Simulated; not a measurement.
# Lu4In4Rh4, PBEsol: a self-consistent calculation at fixed positions

Program: an electronic-structure code (development build), plane waves with its own PAW datasets. The cell is a slab in vacuum. It was generated, and needn't be a real material.

## Input

Lengths are in Å, energies in eV and positions fractional. Keys for the starting density, mixing and convergence are left out.

```yaml
crystal:
  lattice:
    - [4.07627, 0.0, 0.0]
    - [0.020305, -6.811903, 0.0]
    - [0.0, 0.0, 17.465624]
  atoms:
    - { symbol: Lu, position: [0.290164, 0.991582, 0.39872] }
    - { symbol: Lu, position: [0.755967, 0.465967, 0.162351] }
    - { symbol: Lu, position: [0.329191, 0.560541, 0.336388] }
    - { symbol: Lu, position: [0.759368, 0.959648, 0.078416] }
    - { symbol: In, position: [0.321012, 0.152244, 0.218429] }
    - { symbol: In, position: [0.762456, 0.367281, 0.438483] }
    - { symbol: In, position: [0.193903, 0.622107, 0.014381] }
    - { symbol: In, position: [0.796933, 0.848891, 0.26113] }
    - { symbol: Rh, position: [0.28398, 0.760722, 0.179694] }
    - { symbol: Rh, position: [0.759202, 0.735037, 0.423283] }
    - { symbol: Rh, position: [0.313639, 0.234509, 0.068777] }
    - { symbol: Rh, position: [0.780392, 0.278706, 0.30641] }
kpoints:
  mp_grid: { grid: [5, 3, 1], shift: [0.0, 0.0, 0.0] }
magnetization:
  spin_polarized: false
scf:
  occupations: { method: cold, width: 0.0143 }
  lower_state_search: "off"
hamiltonian:
  pseudopotentials: { kind: paw }
  xc: pbesol
basis:
  ecutwfc: 420
```

## Result

- Free energy: -105903.7566 eV per cell, -8825.3131 eV per atom (its zero depends on the PAW datasets)
- Energy extrapolated to zero smearing: -105903.7568 eV per cell
- Valence electrons: 220
- k-points at the start of the run: 8
- Spin: not polarised

Electrons near each atom are the smooth valence density's integral over a sphere (radii in Å: Lu 1.40, In 1.40, Rh 1.40). The spheres may overlap, only waves up to 11 Å⁻¹ are summed, and the values aren't ionic charges.

| Atom | Electrons |
|---|---|
| Lu 1 | 22.89 |
| Lu 2 | 22.93 |
| Lu 3 | 23.10 |
| Lu 4 | 22.89 |
| In 5 | 11.74 |
| In 6 | 11.74 |
| In 7 | 11.38 |
| In 8 | 11.78 |
| Rh 9 | 16.43 |
| Rh 10 | 16.38 |
| Rh 11 | 16.23 |
| Rh 12 | 16.52 |

Long-wave Fourier components of the smooth valence density, as its integral over the cell times exp(-iG·r), in electrons:

| h k l | d, Å | Re | Im |
|---|---|---|---|
| 0 0 1 | 17.466 | 6.29 | -145 |
| 0 0 2 | 8.733 | -7.22 | 4.98 |
| 0 1 0 | 6.812 | -3.16 | 10.3 |
| 0 1 1 | 6.346 | 8.74 | 0.02 |
| 0 1 -1 | 6.346 | -0.32 | -10.8 |
| 0 0 3 | 5.822 | 12.5 | -57.4 |
| 0 1 2 | 5.371 | 5.89 | -2.29 |
| 0 1 -2 | 5.371 | 21.8 | 8.86 |
| 0 1 3 | 4.426 | 4.70 | -21.0 |
| 0 1 -3 | 4.426 | -2.96 | 17.2 |
| 0 0 4 | 4.366 | -30.6 | 1.93 |
| 1 0 0 | 4.076 | -14.7 | 5.17 |
| 1 0 1 | 3.970 | 9.26 | 12.6 |
| 1 0 -1 | 3.970 | -0.25 | -12.4 |

This state isn't known to be the ground state.
